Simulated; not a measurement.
# Sr6Ge4N4, r2SCAN: a self-consistent calculation at fixed positions

Program: an electronic-structure code (development build), plane waves with its own PAW datasets. The cell matches entry 1005027 of the Crystallography Open Database, at 1.019 times its volume per atom.

## Input

Lengths are in Å, energies in eV and positions fractional. Keys for the starting density, mixing and convergence are left out.

```yaml
crystal:
  lattice:
    - [9.087819, 0.0, 0.0]
    - [0.0, 3.906997, 0.0]
    - [-3.702421, 0.0, 8.973859]
  atoms:
    - { symbol: Sr, position: [0.3165, 0.25, 0.9442] }
    - { symbol: Sr, position: [0.6835, 0.75, 0.0558] }
    - { symbol: Sr, position: [0.5202, 0.25, 0.6701] }
    - { symbol: Sr, position: [0.4798, 0.75, 0.3299] }
    - { symbol: Sr, position: [0.1175, 0.25, 0.3522] }
    - { symbol: Sr, position: [0.8825, 0.75, 0.6478] }
    - { symbol: Ge, position: [0.758, 0.25, 0.3485] }
    - { symbol: Ge, position: [0.242, 0.75, 0.6515] }
    - { symbol: Ge, position: [0.9155, 0.25, 0.9441] }
    - { symbol: Ge, position: [0.0845, 0.75, 0.0559] }
    - { symbol: "N", position: [0.6804, 0.25, 0.5108] }
    - { symbol: "N", position: [0.3196, 0.75, 0.4892] }
    - { symbol: "N", position: [0.5733, 0.25, 0.1784] }
    - { symbol: "N", position: [0.4267, 0.75, 0.8216] }
kpoints:
  mp_grid: { grid: [2, 5, 2], shift: [0.0, 0.5, 0.0] }
magnetization:
  spin_polarized: false
scf:
  occupations: { method: fermi_dirac }
  lower_state_search: "off"
hamiltonian:
  pseudopotentials: { kind: paw }
  xc: r2scan
basis:
  ecutwfc: 500
```

## Result

- Free energy: -40092.8418 eV per cell, -2863.7744 eV per atom (its zero depends on the PAW datasets)
- Energy extrapolated to zero smearing: -40092.7914 eV per cell
- Valence electrons: 136
- k-points at the start of the run: 12
- Spin: not polarised

Electrons near each atom are the smooth valence density's integral over a sphere (radii in Å: Sr 1.40, Ge 1.40, N 1.02). The spheres may overlap, only waves up to 11 Å⁻¹ are summed, and the values aren't ionic charges.

| Atom | Electrons |
|---|---|
| Sr 1 | 8.09 |
| Sr 2 | 8.09 |
| Sr 3 | 8.13 |
| Sr 4 | 8.13 |
| Sr 5 | 8.04 |
| Sr 6 | 8.04 |
| Ge 7 | 13.47 |
| Ge 8 | 13.47 |
| Ge 9 | 13.01 |
| Ge 10 | 13.01 |
| N 11 | 4.78 |
| N 12 | 4.78 |
| N 13 | 4.85 |
| N 14 | 4.85 |

Long-wave Fourier components of the smooth valence density, as its integral over the cell times exp(-iG·r), in electrons:

| h k l | d, Å | Re | Im |
|---|---|---|---|
| 0 0 1 | 8.974 | 1.60 | 0.00 |
| 1 0 0 | 8.401 | -0.26 | 0.00 |
| 1 0 -1 | 7.792 | 0.64 | 0.00 |
| 1 0 1 | 5.220 | 28.0 | 0.00 |
| 1 0 -2 | 4.789 | 23.8 | 0.00 |
| 2 0 -1 | 4.524 | 38.7 | 0.00 |
| 0 0 2 | 4.487 | 13.0 | 0.00 |
| 2 0 0 | 4.200 | -6.55 | 0.00 |
| 2 0 -2 | 3.896 | 11.9 | 0.00 |
| 0 1 1 | 3.582 | -11.6 | 0.00 |
| 0 1 -1 | 3.582 | 11.6 | 0.00 |
| 1 1 0 | 3.543 | 26.6 | 0.00 |
| 1 -1 0 | 3.543 | -26.6 | 0.00 |
| 1 1 -1 | 3.493 | -7.27 | 0.00 |

This state isn't known to be the ground state.
